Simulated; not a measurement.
# Sc2Ti6O2, PBE +U: a self-consistent calculation at fixed positions

Program: an electronic-structure code (development build), plane waves with its own PAW datasets. The cell is a known structure type with other elements put in, at an estimated volume. It was generated, and needn't be a real material.

## Input

Lengths are in Å, energies in eV and positions fractional. Keys for the starting density, mixing and convergence are left out.

```yaml
crystal:
  lattice:
    - [4.13950684, 4.13950684, 0.0]
    - [4.13950684, -4.13950684, 0.0]
    - [0.0, 0.0, 4.13950684]
  atoms:
    - { symbol: Sc, position: [0.0, 0.0, 0.0] }
    - { symbol: Sc, position: [0.5, 0.5, 0.0] }
    - { symbol: Ti, position: [0.25, 0.75, 0.5], spin: 1.0 }
    - { symbol: Ti, position: [0.75, 0.25, 0.5], spin: 1.0 }
    - { symbol: Ti, position: [0.25, 0.25, 0.5], spin: 1.0 }
    - { symbol: Ti, position: [0.75, 0.75, 0.5], spin: -1.0 }
    - { symbol: Ti, position: [0.0, 0.5, 0.0], spin: 1.0 }
    - { symbol: Ti, position: [0.5, 0.0, 0.0], spin: 1.0 }
    - { symbol: O, position: [0.0, 0.5, 0.5] }
    - { symbol: O, position: [0.5, 0.0, 0.5] }
kpoints:
  mp_grid: { grid: [3, 3, 4], shift: [0.5, 0.5, 0.5] }
magnetization:
  spin_polarized: true
scf:
  occupations: { method: methfessel_paxton, width: 0.0168 }
hamiltonian:
  pseudopotentials: { kind: paw }
  xc: pbe
  hubbard:
    projectors: all-electron-ortho-atomic
    sites:
      - { species: Ti, l: d, u_eff: 3.89 }
      - { species: O, l: p, u_eff: 5.93 }
total_charge: 2
basis:
  ecutwfc: 420
```

## Result

- Free energy: -20412.3788 eV per cell, -2041.2379 eV per atom (its zero depends on the PAW datasets)
- Energy extrapolated to zero smearing: -20412.3787 eV per cell
- Valence electrons: 104
- k-points at the start of the run: 18 (the crystal's symmetry wasn't imposed)
- Spin: collinear
- Total spin moment of the cell: about 0.5 μB

Electrons near each atom are the smooth valence density's integral over a sphere (radii in Å: Sc 1.40, Ti 1.40, O 0.95). The spheres may overlap, only waves up to 11 Å⁻¹ are summed, and the values aren't ionic charges. The spin moments are the program's own, from other spheres that don't overlap.

| Atom | Electrons | Spin moment, μB |
|---|---|---|
| Sc 1 | 9.70 | -0.02 |
| Sc 2 | 9.70 | -0.02 |
| Ti 3 | 11.02 | 0.79 |
| Ti 4 | 11.02 | 0.79 |
| Ti 5 | 11.10 | -1.11 |
| Ti 6 | 11.10 | -1.11 |
| Ti 7 | 11.01 | 0.65 |
| Ti 8 | 11.01 | 0.65 |
| O 9 | 5.94 | -0.01 |
| O 10 | 5.94 | -0.01 |

Long-wave Fourier components of the smooth valence density, as its integral over the cell times exp(-iG·r), in electrons:

| h k l | d, Å | Re | Im |
|---|---|---|---|
| 0 0 1 | 4.139 | -12.0 | 0.00 |
| 1 1 0 | 4.139 | -12.0 | 0.00 |
| 1 -1 0 | 4.139 | -11.9 | 0.00 |
| 0 2 0 | 2.927 | 6.69 | 0.00 |
| 1 1 1 | 2.927 | 6.95 | 0.00 |
| 1 1 -1 | 2.927 | 6.95 | 0.00 |
| 1 -1 1 | 2.927 | 6.75 | 0.00 |
| 1 -1 -1 | 2.927 | 6.75 | 0.00 |
| 2 0 0 | 2.927 | 6.69 | 0.00 |
| 0 2 1 | 2.390 | 37.9 | 0.00 |
| 0 2 -1 | 2.390 | 37.9 | 0.00 |
| 2 0 1 | 2.390 | 37.9 | 0.00 |
| 2 0 -1 | 2.390 | 37.9 | 0.00 |
| 0 0 2 | 2.070 | 45.5 | 0.00 |

This state isn't known to be the ground state.
